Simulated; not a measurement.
# K2PtCl6, r2SCAN: a self-consistent calculation at fixed positions

Program: an electronic-structure code (development build), plane waves with its own PAW datasets. The cell matches entry 1010509 of the Crystallography Open Database, at 1.014 times its volume per atom.

## Input

Lengths are in Å, energies in eV and positions fractional. Keys for the starting density, mixing and convergence are left out.

```yaml
crystal:
  lattice:
    - [0.0, 4.88783573, 4.88783573]
    - [4.88783573, 0.0, 4.88783573]
    - [4.88783573, 4.88783573, 0.0]
  atoms:
    - { symbol: K, position: [0.25, 0.25, 0.25] }
    - { symbol: K, position: [0.75, 0.75, 0.75] }
    - { symbol: Pt, position: [0.0, 0.0, 0.0] }
    - { symbol: Cl, position: [0.76, 0.24, 0.24] }
    - { symbol: Cl, position: [0.24, 0.76, 0.24] }
    - { symbol: Cl, position: [0.24, 0.76, 0.76] }
    - { symbol: Cl, position: [0.76, 0.24, 0.76] }
    - { symbol: Cl, position: [0.24, 0.24, 0.76] }
    - { symbol: Cl, position: [0.76, 0.76, 0.24] }
kpoints:
  mp_grid: { grid: [3, 3, 3], shift: [0.0, 0.0, 0.0] }
magnetization:
  spin_polarized: false
scf:
  occupations: { method: fermi_dirac }
  lower_state_search: "off"
hamiltonian:
  pseudopotentials: { kind: paw }
  xc: r2scan
basis:
  ecutwfc: 500
```

## Result

- Free energy: -22135.9801 eV per cell, -2459.5533 eV per atom (its zero depends on the PAW datasets)
- Energy extrapolated to zero smearing: -22135.9801 eV per cell
- Valence electrons: 78
- k-points at the start of the run: 4
- Spin: not polarised

Electrons near each atom are the smooth valence density's integral over a sphere (radii in Å: K 1.40, Pt 1.40, Cl 1.28). The spheres may overlap, only waves up to 11 Å⁻¹ are summed, and the values aren't ionic charges.

| Atom | Electrons |
|---|---|
| K 1 | 7.79 |
| K 2 | 7.79 |
| Pt 3 | 17.09 |
| Cl 4 | 6.23 |
| Cl 5 | 6.23 |
| Cl 6 | 6.23 |
| Cl 7 | 6.23 |
| Cl 8 | 6.23 |
| Cl 9 | 6.23 |

Long-wave Fourier components of the smooth valence density, as its integral over the cell times exp(-iG·r), in electrons:

| h k l | d, Å | Re | Im |
|---|---|---|---|
| 0 0 1 | 5.644 | 17.4 | 0.00 |
| 0 1 0 | 5.644 | 17.4 | 0.00 |
| 1 0 0 | 5.644 | 17.4 | 0.00 |
| 1 1 1 | 5.644 | 17.4 | 0.00 |
| 0 1 1 | 4.888 | 11.6 | 0.00 |
| 1 0 1 | 4.888 | 11.6 | 0.00 |
| 1 1 0 | 4.888 | 11.6 | 0.00 |
| 0 1 -1 | 3.456 | 14.9 | 0.00 |
| 1 0 -1 | 3.456 | 14.9 | 0.00 |
| 1 1 2 | 3.456 | 14.9 | 0.00 |
| 1 -1 0 | 3.456 | 14.9 | 0.00 |
| 1 2 1 | 3.456 | 14.9 | 0.00 |
| 2 1 1 | 3.456 | 14.9 | 0.00 |
| 0 1 2 | 2.947 | 10.1 | 0.00 |

This state isn't known to be the ground state.
